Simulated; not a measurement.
# Na3AlI4, BLYP: a self-consistent calculation at fixed positions

Program: an electronic-structure code (development build), plane waves with its own PAW datasets. The cell is a crystal's, with a point defect. It was generated, and needn't be a real material.

## Input

Lengths are in Å, energies in eV and positions fractional. Keys for the starting density, mixing and convergence are left out.

```yaml
crystal:
  lattice:
    - [-3.266292, 3.327259, 6.409678]
    - [3.282659, -3.247177, 6.37782]
    - [3.27128, 3.284023, 0.024112]
  atoms:
    - { symbol: Na, position: [0.997397, 0.059923, 0.041577] }
    - { symbol: Na, position: [0.011346, 0.55922, 0.491652] }
    - { symbol: Na, position: [0.470921, 0.971106, 0.507041] }
    - { symbol: Al, position: [0.520556, 0.442548, 0.084149] }
    - { symbol: I, position: [0.244627, 0.246806, 0.990863] }
    - { symbol: I, position: [0.309096, 0.755487, 0.508474] }
    - { symbol: I, position: [0.727348, 0.268467, 0.431725] }
    - { symbol: I, position: [0.727765, 0.770279, 0.032946] }
kpoints:
  mp_grid: { grid: [3, 3, 4], shift: [0.0, 0.5, 0.0] }
magnetization:
  spin_polarized: false
scf:
  occupations: { method: cold, width: 0.0152 }
  lower_state_search: "off"
hamiltonian:
  pseudopotentials: { kind: paw }
  xc: blyp
basis:
  ecutwfc: 420
```

## Result

- Free energy: -35137.7595 eV per cell, -4392.2199 eV per atom (its zero depends on the PAW datasets)
- Energy extrapolated to zero smearing: -35137.7595 eV per cell
- Valence electrons: 98
- k-points at the start of the run: 19
- Spin: not polarised

Electrons near each atom are the smooth valence density's integral over a sphere (radii in Å: Na 1.40, Al 1.40, I 1.40). The spheres may overlap, only waves up to 11 Å⁻¹ are summed, and the values aren't ionic charges.

| Atom | Electrons |
|---|---|
| Na 1 | 8.26 |
| Na 2 | 8.14 |
| Na 3 | 8.44 |
| Al 4 | 1.97 |
| I 5 | 15.17 |
| I 6 | 15.20 |
| I 7 | 15.25 |
| I 8 | 15.14 |

Long-wave Fourier components of the smooth valence density, as its integral over the cell times exp(-iG·r), in electrons:

| h k l | d, Å | Re | Im |
|---|---|---|---|
| 1 0 0 | 7.535 | -3.35 | -1.00 |
| 0 1 0 | 7.486 | 7.08 | 0.80 |
| 1 1 0 | 6.393 | -6.53 | -8.38 |
| 1 -1 0 | 4.640 | -5.75 | 4.78 |
| 0 0 1 | 4.635 | -5.49 | -9.58 |
| 1 0 1 | 3.964 | 19.9 | 0.88 |
| 0 1 1 | 3.946 | 4.50 | -8.82 |
| 0 1 -1 | 3.935 | 11.1 | -8.07 |
| 1 0 -1 | 3.932 | 1.69 | 3.42 |
| 2 1 0 | 3.883 | -4.37 | 8.16 |
| 1 2 0 | 3.863 | 4.96 | -15.6 |
| 1 1 1 | 3.772 | -25.2 | -3.84 |
| 2 0 0 | 3.768 | -22.2 | 2.20 |
| 0 2 0 | 3.743 | -29.3 | -0.43 |

This state isn't known to be the ground state.
